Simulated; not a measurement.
# Al2In2Ca3, PBE: a self-consistent calculation at fixed positions

Program: an electronic-structure code (development build), plane waves with its own PAW datasets. The cell is a known structure type with other elements put in, then strained and with its atoms displaced. It was generated, and needn't be a real material.

## Input

Lengths are in Å, energies in eV and positions fractional. Keys for the starting density, mixing and convergence are left out.

```yaml
crystal:
  lattice:
    - [-0.037287, -0.063989, 4.82603]
    - [4.205521, -0.03594, -0.032753]
    - [2.040692, 9.557026, -2.555619]
  atoms:
    - { symbol: Al, position: [0.446222, 0.061342, 0.877723] }
    - { symbol: Al, position: [0.56134, 0.933167, 0.11837] }
    - { symbol: In, position: [0.364681, 0.637042, 0.729178] }
    - { symbol: In, position: [0.638575, 0.358928, 0.272335] }
    - { symbol: Ca, position: [0.993109, 0.50473, 0.997962] }
    - { symbol: Ca, position: [0.187871, 0.812046, 0.366371] }
    - { symbol: Ca, position: [0.820556, 0.195939, 0.632146] }
kpoints:
  mp_grid: { grid: [4, 5, 2], shift: [0.5, 0.0, 0.5] }
magnetization:
  spin_polarized: false
scf:
  occupations: { method: cold, width: 0.0338 }
  lower_state_search: "off"
hamiltonian:
  pseudopotentials: { kind: paw }
  xc: pbe
basis:
  ecutwfc: 420
```

## Result

- Free energy: -17722.7756 eV per cell, -2531.8251 eV per atom (its zero depends on the PAW datasets)
- Energy extrapolated to zero smearing: -17722.7756 eV per cell
- Valence electrons: 62
- k-points at the start of the run: 20
- Spin: not polarised

Electrons near each atom are the smooth valence density's integral over a sphere (radii in Å: Al 1.40, In 1.40, Ca 1.40). The spheres may overlap, only waves up to 11 Å⁻¹ are summed, and the values aren't ionic charges.

| Atom | Electrons |
|---|---|
| Al 1 | 2.30 |
| Al 2 | 2.27 |
| In 3 | 11.67 |
| In 4 | 11.65 |
| Ca 5 | 8.37 |
| Ca 6 | 8.37 |
| Ca 7 | 8.37 |

Long-wave Fourier components of the smooth valence density, as its integral over the cell times exp(-iG·r), in electrons:

| h k l | d, Å | Re | Im |
|---|---|---|---|
| 0 0 1 | 9.539 | -2.66 | 0.12 |
| 0 0 2 | 4.770 | -13.6 | 0.38 |
| 1 0 -1 | 4.707 | -3.01 | 0.23 |
| 1 0 0 | 4.648 | -2.76 | 0.37 |
| 0 1 0 | 4.121 | -11.9 | -0.03 |
| 0 1 1 | 4.091 | -11.1 | -0.04 |
| 1 0 -2 | 3.894 | 8.38 | 0.63 |
| 1 0 1 | 3.795 | 8.33 | 0.43 |
| 0 1 -1 | 3.536 | -2.60 | 0.88 |
| 0 1 2 | 3.480 | -3.37 | 0.30 |
| 1 -1 -1 | 3.195 | 20.5 | -0.64 |
| 0 0 3 | 3.180 | 20.8 | 0.24 |
| 1 1 0 | 3.145 | 20.2 | -0.62 |
| 1 -1 -2 | 3.034 | -15.2 | -0.11 |

This state isn't known to be the ground state.
